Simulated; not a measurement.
# InLi2Au, PBE: a self-consistent calculation at fixed positions

Program: an electronic-structure code (development build), plane waves with its own PAW datasets. The cell is strained, with displaced atoms. It was generated, and needn't be a real material.

## Input

Lengths are in Å, energies in eV and positions fractional. Keys for the starting density, mixing and convergence are left out.

```yaml
crystal:
  lattice:
    - [-0.005784, 3.221411, 3.199586]
    - [3.175019, -0.008281, 3.202082]
    - [3.202504, 3.251392, -0.035765]
  atoms:
    - { symbol: In, position: [0.013503, 0.972891, 0.029767] }
    - { symbol: Li, position: [0.237284, 0.228938, 0.254153] }
    - { symbol: Au, position: [0.738144, 0.771348, 0.720829] }
    - { symbol: Li, position: [0.505612, 0.518865, 0.49585] }
kpoints:
  mp_grid: { grid: [5, 5, 5], shift: [0.5, 0.5, 0.0] }
magnetization:
  spin_polarized: false
scf:
  occupations: { method: fermi_dirac }
  lower_state_search: "off"
hamiltonian:
  pseudopotentials: { kind: paw }
  xc: pbe
basis:
  ecutwfc: 420
```

## Result

- Free energy: -19158.2615 eV per cell, -4789.5654 eV per atom (its zero depends on the PAW datasets)
- Energy extrapolated to zero smearing: -19158.2457 eV per cell
- Valence electrons: 38
- k-points at the start of the run: 63
- Spin: not polarised

Electrons near each atom are the smooth valence density's integral over a sphere (radii in Å: In 1.40, Li 1.40, Au 1.40). The spheres may overlap, only waves up to 11 Å⁻¹ are summed, and the values aren't ionic charges.

| Atom | Electrons |
|---|---|
| In 1 | 11.62 |
| Li 2 | 2.77 |
| Au 3 | 17.93 |
| Li 4 | 2.81 |

Long-wave Fourier components of the smooth valence density, as its integral over the cell times exp(-iG·r), in electrons:

| h k l | d, Å | Re | Im |
|---|---|---|---|
| 0 0 1 | 3.750 | 4.10 | 9.78 |
| 0 1 0 | 3.708 | 8.80 | 13.3 |
| 1 0 0 | 3.704 | 5.89 | 10.9 |
| 1 1 1 | 3.695 | 8.05 | -12.2 |
| 1 0 1 | 3.240 | -4.28 | -5.49 |
| 1 1 0 | 3.218 | -4.36 | 0.72 |
| 0 1 1 | 3.192 | -4.34 | -1.13 |
| 0 1 -1 | 2.297 | 16.7 | -0.69 |
| 1 1 2 | 2.281 | 16.7 | 1.08 |
| 1 0 -1 | 2.278 | 17.2 | -0.29 |
| 2 1 1 | 2.270 | 16.9 | 0.80 |
| 1 -1 0 | 2.266 | 16.8 | 0.39 |
| 1 2 1 | 2.255 | 17.0 | 0.40 |
| 1 0 2 | 1.962 | 5.51 | -6.70 |

This state isn't known to be the ground state.
